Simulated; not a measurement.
# Li4Br4, a composed functional: a self-consistent calculation at fixed positions

Program: an electronic-structure code (development build), plane waves with its own PAW datasets. The cell is a known structure type with other elements put in, at an estimated volume, with no exact symmetry. It was generated, and needn't be a real material.

## Input

Lengths are in Å, energies in eV and positions fractional. Keys for the starting density, mixing and convergence are left out.

```yaml
crystal:
  lattice:
    - [3.78804095, -0.03623159, -0.00559932]
    - [-0.06212754, 6.51082277, -0.03757685]
    - [-0.06614606, -0.03634023, 6.4164192]
  atoms:
    - { symbol: Li, position: [0.117581, 0.502598, 0.461184] }
    - { symbol: Li, position: [0.625242, 0.004784, 0.459582] }
    - { symbol: Li, position: [0.128891, 0.50136, 0.954816] }
    - { symbol: Li, position: [0.641652, 0.99997, 0.961647] }
    - { symbol: Br, position: [0.127537, 0.160899, 0.70674] }
    - { symbol: Br, position: [0.631996, 0.666239, 0.709821] }
    - { symbol: Br, position: [0.132952, 0.833718, 0.211564] }
    - { symbol: Br, position: [0.62817, 0.32835, 0.215206] }
kpoints:
  mp_grid: { grid: [5, 3, 3], shift: [0.5, 0.5, 0.0] }
magnetization:
  spin_polarized: false
scf:
  occupations: { method: fermi_dirac }
  lower_state_search: "off"
hamiltonian:
  pseudopotentials: { kind: paw }
  xc: { exchange: r2scan, correlation: pbe }
basis:
  ecutwfc: 500
```

## Result

- Free energy: -12004.5688 eV per cell, -1500.5711 eV per atom (its zero depends on the PAW datasets)
- Energy extrapolated to zero smearing: -12004.5688 eV per cell
- Valence electrons: 40
- k-points at the start of the run: 23
- Spin: not polarised

Electrons near each atom are the smooth valence density's integral over a sphere (radii in Å: Li 1.40, Br 1.40). The spheres may overlap, only waves up to 11 Å⁻¹ are summed, and the values aren't ionic charges.

| Atom | Electrons |
|---|---|
| Li 1 | 2.59 |
| Li 2 | 2.62 |
| Li 3 | 2.56 |
| Li 4 | 2.59 |
| Br 5 | 6.20 |
| Br 6 | 6.20 |
| Br 7 | 6.20 |
| Br 8 | 6.20 |

Long-wave Fourier components of the smooth valence density, as its integral over the cell times exp(-iG·r), in electrons:

| h k l | d, Å | Re | Im |
|---|---|---|---|
| 0 1 0 | 6.510 | 0.35 | -0.01 |
| 0 0 1 | 6.416 | -0.39 | -0.04 |
| 0 1 -1 | 4.596 | 0.25 | 0.31 |
| 0 1 1 | 4.543 | -0.18 | 0.07 |
| 1 0 0 | 3.787 | 0.19 | 0.18 |
| 1 -1 0 | 3.301 | -0.72 | 0.31 |
| 1 0 -1 | 3.279 | 0.07 | -0.21 |
| 0 2 0 | 3.255 | 0.89 | -0.44 |
| 1 1 0 | 3.247 | -0.44 | 0.66 |
| 1 0 1 | 3.244 | -0.06 | 0.23 |
| 0 0 2 | 3.208 | -5.07 | -2.55 |
| 1 -1 -1 | 2.941 | 4.90 | -8.26 |
| 1 -1 1 | 2.930 | -7.87 | 5.68 |
| 0 2 -1 | 2.916 | -9.22 | 2.07 |

This state isn't known to be the ground state.
